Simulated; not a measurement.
# Pd4RuLa, a composed functional: a self-consistent calculation at fixed positions

Program: an electronic-structure code (development build), plane waves with its own PAW datasets. The cell is a crystal's, with a point defect. It was generated, and needn't be a real material.

## Input

Lengths are in Å, energies in eV and positions fractional. Keys for the starting density, mixing and convergence are left out.

```yaml
crystal:
  lattice:
    - [2.75265, 4.515076, 0.003601]
    - [-2.592619, 4.422682, -0.004946]
    - [0.007146, -0.000649, 4.553086]
  atoms:
    - { symbol: Pd, position: [0.337026, 0.339581, 0.969927] }
    - { symbol: Pd, position: [0.658733, 0.696363, 0.049228] }
    - { symbol: Ru, position: [0.518054, 0.49492, 0.511316] }
    - { symbol: Pd, position: [0.513761, 0.998507, 0.49792] }
    - { symbol: Pd, position: [0.018999, 0.456696, 0.496519] }
    - { symbol: La, position: [0.00821, 0.008106, 0.007536] }
kpoints:
  mp_grid: { grid: [4, 4, 4], shift: [0.0, 0.5, 0.5] }
magnetization:
  spin_polarized: false
scf:
  occupations: { method: fermi_dirac, width: 0.0225 }
  lower_state_search: "off"
hamiltonian:
  pseudopotentials: { kind: paw }
  xc: { exchange: rpbe, correlation: lyp }
basis:
  ecutwfc: 420
```

## Result

- Free energy: -40049.2402 eV per cell, -6674.8734 eV per atom (its zero depends on the PAW datasets)
- Energy extrapolated to zero smearing: -40049.2341 eV per cell
- Valence electrons: 99
- k-points at the start of the run: 32
- Spin: not polarised

Electrons near each atom are the smooth valence density's integral over a sphere (radii in Å: Pd 1.40, Ru 1.40, La 1.40). The spheres may overlap, only waves up to 11 Å⁻¹ are summed, and the values aren't ionic charges.

| Atom | Electrons |
|---|---|
| Pd 1 | 17.47 |
| Pd 2 | 17.50 |
| Ru 3 | 15.18 |
| Pd 4 | 17.57 |
| Pd 5 | 17.46 |
| La 6 | 8.23 |

Long-wave Fourier components of the smooth valence density, as its integral over the cell times exp(-iG·r), in electrons:

| h k l | d, Å | Re | Im |
|---|---|---|---|
| 1 0 0 | 4.658 | -21.7 | 0.40 |
| 0 0 1 | 4.553 | -6.81 | -1.66 |
| 0 1 0 | 4.516 | -18.1 | -3.13 |
| 1 1 0 | 4.467 | -25.4 | -1.27 |
| 1 0 1 | 3.260 | 7.19 | -1.72 |
| 1 0 -1 | 3.252 | -2.96 | -1.27 |
| 0 1 -1 | 3.211 | -1.54 | 4.97 |
| 0 1 1 | 3.202 | 9.28 | 3.29 |
| 1 1 -1 | 3.189 | 10.9 | 0.66 |
| 1 1 1 | 3.188 | 0.99 | 5.06 |
| 1 -1 0 | 2.671 | 12.1 | 6.44 |
| 2 1 0 | 2.641 | 15.2 | -2.65 |
| 1 2 0 | 2.563 | 13.3 | 0.55 |
| 2 0 0 | 2.329 | 19.2 | -5.78 |

This state isn't known to be the ground state.
